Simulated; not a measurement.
# Ga2As2Zn, a composed functional: a self-consistent calculation at fixed positions

Program: an electronic-structure code (development build), plane waves with its own PAW datasets. The cell is a known structure type with other elements put in, at an estimated volume. It was generated, and needn't be a real material.

## Input

Lengths are in Å, energies in eV and positions fractional. Keys for the starting density, mixing and convergence are left out.

```yaml
crystal:
  lattice:
    - [4.215382, 0.0, 0.0]
    - [-2.107691, 3.65063, 0.0]
    - [0.0, 0.0, 6.758597]
  atoms:
    - { symbol: Ga, position: [0.3333, 0.6667, 0.36944] }
    - { symbol: Ga, position: [0.6667, 0.3333, 0.63056] }
    - { symbol: As, position: [0.3333, 0.6667, 0.76793] }
    - { symbol: As, position: [0.6667, 0.3333, 0.23207] }
    - { symbol: Zn, position: [0.0, 0.0, 0.0] }
kpoints:
  mp_grid: { grid: [3, 3, 2], shift: [0, 0, 0] }
magnetization:
  spin_polarized: false
scf:
  occupations: { method: cold, width: 0.0259 }
hamiltonian:
  pseudopotentials: { kind: paw }
  xc: { preset: r2scan0, exx: 0.219 }
basis:
  ecutwfc: 500
```

## Result

The hybrid ran on the mesh above. Its free energy and density were then corrected to a 5×5×3 mesh, by adding the change that an r2SCAN run showed between the two meshes.

- Free energy: -20630.3759 eV per cell, -4126.0752 eV per atom (its zero depends on the PAW datasets)
- Valence electrons: 68
- k-points at the start of the run: 8
- Spin: not polarised

Electrons near each atom are the smooth valence density's integral over a sphere (radii in Å: Ga 1.40, As 1.40, Zn 1.40). The spheres may overlap, only waves up to 11 Å⁻¹ are summed, and the values aren't ionic charges.

| Atom | Electrons |
|---|---|
| Ga 1 | 11.93 |
| Ga 2 | 11.93 |
| As 3 | 14.09 |
| As 4 | 14.09 |
| Zn 5 | 10.94 |

Long-wave Fourier components of the smooth valence density, as its integral over the cell times exp(-iG·r), in electrons:

| h k l | d, Å | Re | Im |
|---|---|---|---|
| 0 0 1 | 6.759 | -2.07 | 0.00 |
| 0 1 0 | 3.651 | -12.0 | 0.00 |
| 1 0 0 | 3.651 | -12.0 | 0.00 |
| 1 -1 0 | 3.651 | -12.0 | 0.00 |
| 0 0 2 | 3.379 | -13.5 | 0.00 |
| 0 1 1 | 3.212 | 7.78 | 0.00 |
| 0 1 -1 | 3.212 | 20.2 | 0.00 |
| 1 0 1 | 3.212 | 20.2 | 0.00 |
| 1 0 -1 | 3.212 | 7.78 | 0.00 |
| 1 -1 1 | 3.212 | 7.78 | 0.00 |
| 1 -1 -1 | 3.212 | 20.2 | 0.00 |
| 0 1 2 | 2.480 | -0.79 | 0.00 |
| 0 1 -2 | 2.480 | 33.9 | 0.00 |
| 1 0 2 | 2.480 | 33.9 | 0.00 |

This state isn't known to be the ground state.
